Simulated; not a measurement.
# Nd2Ag4In2, a composed functional: a self-consistent calculation at fixed positions

Program: an electronic-structure code (development build), plane waves with its own PAW datasets. The cell is disordered. It was generated, and needn't be a real material.

## Input

Lengths are in Å, energies in eV and positions fractional. Keys for the starting density, mixing and convergence are left out.

```yaml
crystal:
  lattice:
    - [4.940794, -0.492045, 1.00201]
    - [0.290243, 5.554509, 0.056732]
    - [-0.516921, -1.420774, 6.312762]
  atoms:
    - { symbol: Nd, position: [0.797845, 0.18017, 0.945363] }
    - { symbol: Nd, position: [0.330208, 0.872138, 0.679102] }
    - { symbol: Ag, position: [0.873387, 0.915687, 0.441952] }
    - { symbol: Ag, position: [0.799859, 0.642123, 0.790065] }
    - { symbol: Ag, position: [0.228594, 0.332716, 0.537326] }
    - { symbol: Ag, position: [0.750144, 0.366695, 0.412015] }
    - { symbol: In, position: [0.204184, 0.567651, 0.225653] }
    - { symbol: In, position: [0.255902, 0.061614, 0.147069] }
kpoints:
  mp_grid: { grid: [4, 4, 3], shift: [0.0, 0.0, 0.0] }
magnetization:
  spin_polarized: false
scf:
  occupations: { method: gaussian, width: 0.1664 }
  lower_state_search: "off"
hamiltonian:
  pseudopotentials: { kind: paw }
  xc: { exchange: rpbe, correlation: lyp }
basis:
  ecutwfc: 420
```

## Result

- Free energy: -56250.5691 eV per cell, -7031.3211 eV per atom (its zero depends on the PAW datasets)
- Energy extrapolated to zero smearing: -56250.3178 eV per cell
- Valence electrons: 130
- k-points at the start of the run: 26
- Spin: not polarised

Electrons near each atom are the smooth valence density's integral over a sphere (radii in Å: Nd 1.40, Ag 1.40, In 1.40). The spheres may overlap, only waves up to 11 Å⁻¹ are summed, and the values aren't ionic charges.

| Atom | Electrons |
|---|---|
| Nd 1 | 11.69 |
| Nd 2 | 11.71 |
| Ag 3 | 18.27 |
| Ag 4 | 18.23 |
| Ag 5 | 18.33 |
| Ag 6 | 18.26 |
| In 7 | 11.65 |
| In 8 | 11.79 |

Long-wave Fourier components of the smooth valence density, as its integral over the cell times exp(-iG·r), in electrons:

| h k l | d, Å | Re | Im |
|---|---|---|---|
| 0 0 1 | 6.289 | -28.7 | -0.42 |
| 0 1 0 | 5.434 | -3.23 | -7.00 |
| 1 0 0 | 5.018 | 19.2 | 7.57 |
| 0 1 -1 | 4.617 | 21.0 | 7.54 |
| 1 0 1 | 4.197 | -17.2 | -4.62 |
| 0 1 1 | 3.743 | -7.01 | 4.25 |
| 1 -1 0 | 3.716 | 5.74 | -7.36 |
| 1 0 -1 | 3.696 | 4.35 | 3.03 |
| 1 1 0 | 3.658 | -4.55 | -1.40 |
| 1 -1 1 | 3.598 | -8.22 | 0.45 |
| 1 1 -1 | 3.227 | -9.85 | 5.50 |
| 0 0 2 | 3.144 | 7.23 | 9.82 |
| 1 1 1 | 3.101 | 11.9 | -24.8 |
| 0 1 -2 | 3.008 | 9.69 | -19.9 |

This state isn't known to be the ground state.
